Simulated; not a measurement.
# GeBaAg2Se4, r2SCAN: a self-consistent calculation at fixed positions

Program: an electronic-structure code (development build), plane waves with its own PAW datasets. The cell is a slab in vacuum. It was generated, and needn't be a real material.

## Input

Lengths are in Å, energies in eV and positions fractional. Keys for the starting density, mixing and convergence are left out.

```yaml
crystal:
  lattice:
    - [6.51872, 0.0, 0.0]
    - [2.797061, 5.756278, 0.0]
    - [0.0, 0.0, 21.61971236]
  atoms:
    - { symbol: Ge, position: [0.725181, 0.737606, 0.51765364] }
    - { symbol: Ba, position: [0.982461, 0.060269, 0.39315972] }
    - { symbol: Ag, position: [0.381526, 0.337921, 0.4798524] }
    - { symbol: Ag, position: [0.090328, 0.123574, 0.57725343] }
    - { symbol: Se, position: [0.767724, 0.108302, 0.52603723] }
    - { symbol: Se, position: [0.920718, 0.573793, 0.44087507] }
    - { symbol: Se, position: [0.346074, 0.753913, 0.52339844] }
    - { symbol: Se, position: [0.890034, 0.527851, 0.60684028] }
kpoints:
  mp_grid: { grid: [3, 3, 1], shift: [0.0, 0.0, 0.0] }
magnetization:
  spin_polarized: false
scf:
  occupations: { method: fermi_dirac, width: 0.0135 }
  lower_state_search: "off"
hamiltonian:
  pseudopotentials: { kind: paw }
  xc: r2scan
efield:
  axis: 3
  dipole_correction: true
basis:
  ecutwfc: 500
```

## Result

- Free energy: -47389.4527 eV per cell, -5923.6816 eV per atom (its zero depends on the PAW datasets)
- Energy extrapolated to zero smearing: -47389.4526 eV per cell
- Valence electrons: 126
- k-points at the start of the run: 5
- Spin: not polarised

Electrons near each atom are the smooth valence density's integral over a sphere (radii in Å: Ge 1.40, Ba 1.40, Ag 1.40, Se 1.40). The spheres may overlap, only waves up to 11 Å⁻¹ are summed, and the values aren't ionic charges.

| Atom | Electrons |
|---|---|
| Ge 1 | 13.38 |
| Ba 2 | 7.31 |
| Ag 3 | 17.96 |
| Ag 4 | 18.18 |
| Se 5 | 15.15 |
| Se 6 | 15.35 |
| Se 7 | 15.05 |
| Se 8 | 15.09 |

Long-wave Fourier components of the smooth valence density, as its integral over the cell times exp(-iG·r), in electrons:

| h k l | d, Å | Re | Im |
|---|---|---|---|
| 0 0 1 | 21.620 | -115 | 11.1 |
| 0 0 2 | 10.810 | 87.8 | -18.9 |
| 0 0 3 | 7.207 | -53.9 | 21.2 |
| 1 0 0 | 5.863 | 23.9 | 11.0 |
| 0 1 0 | 5.756 | -6.97 | -2.10 |
| 1 0 1 | 5.659 | -19.3 | -4.25 |
| 1 0 -1 | 5.659 | -15.7 | -14.2 |
| 0 1 1 | 5.562 | 6.71 | 1.57 |
| 0 1 -1 | 5.562 | 4.92 | 0.79 |
| 1 1 0 | 5.474 | -9.81 | -10.2 |
| 0 0 4 | 5.405 | 24.7 | -17.7 |
| 1 1 1 | 5.307 | 20.5 | 4.32 |
| 1 1 -1 | 5.307 | -4.32 | 8.76 |
| 1 0 2 | 5.154 | 3.81 | -3.03 |

This state isn't known to be the ground state.
